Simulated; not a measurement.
# LiHSiGa, a composed functional: a self-consistent calculation at fixed positions

Program: an electronic-structure code (development build), plane waves with its own PAW datasets. The cell is a known structure type with other elements put in, at an estimated volume. It was generated, and needn't be a real material.

## Input

Lengths are in Å, energies in eV and positions fractional. Keys for the starting density, mixing and convergence are left out.

```yaml
crystal:
  lattice:
    - [3.816521, 0.0, 0.0]
    - [-1.90826, 3.305206, 0.0]
    - [0.0, 0.0, 4.676092]
  atoms:
    - { symbol: Li, position: [0.0, 0.0, 0.0] }
    - { symbol: H, position: [0.6667, 0.3333, 0.8759] }
    - { symbol: Si, position: [0.3333, 0.6667, 0.4555] }
    - { symbol: Ga, position: [0.6667, 0.3333, 0.5423] }
kpoints:
  mp_grid: { grid: [5, 5, 4], shift: [0.0, 0.0, 0.0] }
magnetization:
  spin_polarized: false
scf:
  occupations: { method: tetrahedron }
  lower_state_search: "off"
hamiltonian:
  pseudopotentials: { kind: paw }
  xc: { exchange: r2scan, correlation: pbe }
basis:
  ecutwfc: 500
```

## Result

- Free energy: -4649.1338 eV per cell, -1162.2835 eV per atom (its zero depends on the PAW datasets)
- Valence electrons: 21
- k-points at the start of the run: 33
- Spin: not polarised

Electrons near each atom are the smooth valence density's integral over a sphere (radii in Å: Li 1.40, H 0.66, Si 1.40, Ga 1.40). The spheres may overlap, only waves up to 11 Å⁻¹ are summed, and the values aren't ionic charges.

| Atom | Electrons |
|---|---|
| Li 1 | 2.40 |
| H 2 | 0.68 |
| Si 3 | 3.63 |
| Ga 4 | 12.83 |

Long-wave Fourier components of the smooth valence density, as its integral over the cell times exp(-iG·r), in electrons:

| h k l | d, Å | Re | Im |
|---|---|---|---|
| 0 0 1 | 4.676 | -10.1 | 2.81 |
| 0 1 0 | 3.305 | -4.02 | -7.74 |
| 1 0 0 | 3.305 | -4.02 | 7.74 |
| 1 -1 0 | 3.305 | -4.02 | -7.74 |
| 0 1 1 | 2.699 | 8.47 | 4.88 |
| 0 1 -1 | 2.699 | 3.45 | 7.40 |
| 1 0 1 | 2.699 | 3.45 | -7.40 |
| 1 0 -1 | 2.699 | 8.47 | -4.88 |
| 1 -1 1 | 2.699 | 8.47 | 4.88 |
| 1 -1 -1 | 2.699 | 3.45 | 7.40 |
| 0 0 2 | 2.338 | 8.77 | -3.14 |
| 0 1 2 | 1.909 | -3.96 | -3.47 |
| 0 1 -2 | 1.909 | 1.10 | -6.43 |
| 1 0 2 | 1.909 | 1.10 | 6.43 |

This state isn't known to be the ground state.
